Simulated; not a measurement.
# ScPd3, r2SCAN: a self-consistent calculation at fixed positions

Program: an electronic-structure code (development build), plane waves with its own PAW datasets. The cell is a crystal's, with a point defect. It was generated, and needn't be a real material.

## Input

Lengths are in Å, energies in eV and positions fractional. Keys for the starting density, mixing and convergence are left out.

```yaml
crystal:
  lattice:
    - [3.845016, -0.022028, 0.026509]
    - [-0.022028, 3.874716, -0.008398]
    - [0.026509, -0.008398, 3.838263]
  atoms:
    - { symbol: Sc, position: [0.008837, 0.512983, 0.492281] }
    - { symbol: Pd, position: [0.510336, 0.9517, 0.514544] }
    - { symbol: Pd, position: [0.485176, 0.474099, 0.006412] }
    - { symbol: Pd, position: [0.999361, 0.000931, 0.980517] }
kpoints:
  mp_grid: { grid: [5, 5, 5], shift: [0.5, 0.5, 0.0] }
magnetization:
  spin_polarized: false
scf:
  occupations: { method: fermi_dirac }
  lower_state_search: "off"
hamiltonian:
  pseudopotentials: { kind: paw }
  xc: r2scan
basis:
  ecutwfc: 500
```

## Result

- Free energy: -23100.7824 eV per cell, -5775.1956 eV per atom (its zero depends on the PAW datasets)
- Energy extrapolated to zero smearing: -23100.7525 eV per cell
- Valence electrons: 65
- k-points at the start of the run: 63
- Spin: not polarised

Electrons near each atom are the smooth valence density's integral over a sphere (radii in Å: Sc 1.40, Pd 1.40). The spheres may overlap, only waves up to 11 Å⁻¹ are summed, and the values aren't ionic charges.

| Atom | Electrons |
|---|---|
| Sc 1 | 9.91 |
| Pd 2 | 17.65 |
| Pd 3 | 17.63 |
| Pd 4 | 17.63 |

Long-wave Fourier components of the smooth valence density, as its integral over the cell times exp(-iG·r), in electrons:

| h k l | d, Å | Re | Im |
|---|---|---|---|
| 0 1 0 | 3.874 | 5.73 | 2.46 |
| 1 0 0 | 3.845 | -6.07 | -0.76 |
| 0 0 1 | 3.838 | 6.09 | 2.00 |
| 1 -1 0 | 2.745 | 5.72 | 3.11 |
| 1 0 1 | 2.735 | 4.80 | -0.84 |
| 0 1 -1 | 2.732 | -4.07 | -8.48 |
| 0 1 1 | 2.721 | -4.73 | -2.54 |
| 1 1 0 | 2.714 | 4.97 | 0.96 |
| 1 0 -1 | 2.698 | 4.99 | -1.81 |
| 1 -1 1 | 2.246 | 29.7 | -3.31 |
| 1 1 1 | 2.223 | 30.0 | 3.72 |
| 1 -1 -1 | 2.219 | 29.9 | -3.66 |
| 1 1 -1 | 2.209 | 29.1 | 3.34 |
| 0 2 0 | 1.937 | 23.3 | 5.57 |

This state isn't known to be the ground state.
